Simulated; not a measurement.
# FeTm, PBEsol: a self-consistent calculation at fixed positions

Program: an electronic-structure code (development build), plane waves with its own PAW datasets. The cell is a known structure type with other elements put in, then strained and with its atoms displaced. It was generated, and needn't be a real material.

## Input

Lengths are in Å, energies in eV and positions fractional. Keys for the starting density, mixing and convergence are left out.

```yaml
crystal:
  lattice:
    - [0.007334, 2.551842, 2.529769]
    - [2.554182, -0.016442, 2.553544]
    - [2.52552, 2.546955, 0.01222]
  atoms:
    - { symbol: Fe, position: [0.499496, 0.476281, 0.535488] }
    - { symbol: Tm, position: [0.99513, 0.975623, 0.021744] }
kpoints:
  mp_grid: { grid: [6, 6, 6], shift: [0.0, 0.0, 0.0] }
magnetization:
  spin_polarized: false
scf:
  occupations: { method: gaussian, width: 0.0716 }
  lower_state_search: "off"
hamiltonian:
  pseudopotentials: { kind: paw }
  xc: pbesol
basis:
  ecutwfc: 420
```

## Result

- Free energy: -17242.2358 eV per cell, -8621.1179 eV per atom (its zero depends on the PAW datasets)
- Energy extrapolated to zero smearing: -17242.2110 eV per cell
- Valence electrons: 39
- k-points at the start of the run: 112
- Spin: not polarised

Electrons near each atom are the smooth valence density's integral over a sphere (radii in Å: Fe 1.40, Tm 1.40). The spheres may overlap, only waves up to 11 Å⁻¹ are summed, and the values aren't ionic charges.

| Atom | Electrons |
|---|---|
| Fe 1 | 15.97 |
| Tm 2 | 21.38 |

Long-wave Fourier components of the smooth valence density, as its integral over the cell times exp(-iG·r), in electrons:

| h k l | d, Å | Re | Im |
|---|---|---|---|
| 0 1 0 | 2.963 | 4.18 | 0.69 |
| 1 1 1 | 2.938 | 4.22 | 1.54 |
| 1 0 0 | 2.926 | 4.20 | 0.44 |
| 0 0 1 | 2.919 | 4.33 | 0.39 |
| 1 0 1 | 2.558 | 24.2 | -3.76 |
| 0 1 1 | 2.536 | 24.3 | -0.53 |
| 1 1 0 | 2.535 | 24.0 | 4.13 |
| 1 -1 0 | 1.808 | 17.8 | -2.37 |
| 1 2 1 | 1.806 | 17.7 | 2.64 |
| 0 1 -1 | 1.805 | 16.9 | 5.69 |
| 2 1 1 | 1.797 | 17.7 | 0.29 |
| 1 1 2 | 1.793 | 17.4 | -3.09 |
| 1 0 -1 | 1.780 | 17.3 | 3.36 |
| 1 -1 1 | 1.547 | 2.36 | 0.07 |

This state isn't known to be the ground state.
